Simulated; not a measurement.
# O4Ag2, r2SCAN: a self-consistent calculation at fixed positions

Program: an electronic-structure code (development build), plane waves with its own PAW datasets. The cell is a known structure type with other elements put in, at an estimated volume. It was generated, and needn't be a real material.

## Input

Lengths are in Å, energies in eV and positions fractional. Keys for the starting density, mixing and convergence are left out.

```yaml
crystal:
  lattice:
    - [3.190789, 0.0, 0.0]
    - [0.0, 3.190789, 0.0]
    - [0.0, 0.0, 6.509989]
  atoms:
    - { symbol: O, position: [0.0, 0.0, 0.0] }
    - { symbol: O, position: [0.5, 0.5, 0.0] }
    - { symbol: O, position: [0.5, 0.0, 0.63] }
    - { symbol: O, position: [0.0, 0.5, 0.37] }
    - { symbol: Ag, position: [0.5, 0.0, 0.27] }
    - { symbol: Ag, position: [0.0, 0.5, 0.73] }
kpoints:
  mp_grid: { grid: [6, 6, 3], shift: [0.0, 0.0, 0.0] }
magnetization:
  spin_polarized: false
scf:
  occupations: { method: tetrahedron }
  lower_state_search: "off"
hamiltonian:
  pseudopotentials: { kind: paw }
  xc: r2scan
basis:
  ecutwfc: 500
```

## Result

- Free energy: -17466.9709 eV per cell, -2911.1618 eV per atom (its zero depends on the PAW datasets)
- Valence electrons: 62
- k-points at the start of the run: 20
- Spin: not polarised

Electrons near each atom are the smooth valence density's integral over a sphere (radii in Å: O 0.95, Ag 1.40). The spheres may overlap, only waves up to 11 Å⁻¹ are summed, and the values aren't ionic charges.

| Atom | Electrons |
|---|---|
| O 1 | 5.32 |
| O 2 | 5.32 |
| O 3 | 5.42 |
| O 4 | 5.42 |
| Ag 5 | 17.87 |
| Ag 6 | 17.87 |

Long-wave Fourier components of the smooth valence density, as its integral over the cell times exp(-iG·r), in electrons:

| h k l | d, Å | Re | Im |
|---|---|---|---|
| 0 0 1 | 6.510 | -0.81 | 0.00 |
| 0 0 2 | 3.255 | -17.1 | 0.00 |
| 0 1 1 | 2.865 | 0.00 | -17.8 |
| 0 1 -1 | 2.865 | 0.00 | 17.8 |
| 1 0 1 | 2.865 | 0.00 | 17.8 |
| 1 0 -1 | 2.865 | 0.00 | -17.8 |
| 0 1 2 | 2.279 | 0.00 | -1.96 |
| 0 1 -2 | 2.279 | 0.00 | 1.96 |
| 1 0 2 | 2.279 | 0.00 | 1.96 |
| 1 0 -2 | 2.279 | 0.00 | -1.96 |
| 1 1 0 | 2.256 | -19.5 | 0.00 |
| 1 -1 0 | 2.256 | -19.5 | 0.00 |
| 0 0 3 | 2.170 | 18.2 | 0.00 |
| 1 1 1 | 2.132 | 13.0 | 0.00 |

This state isn't known to be the ground state.
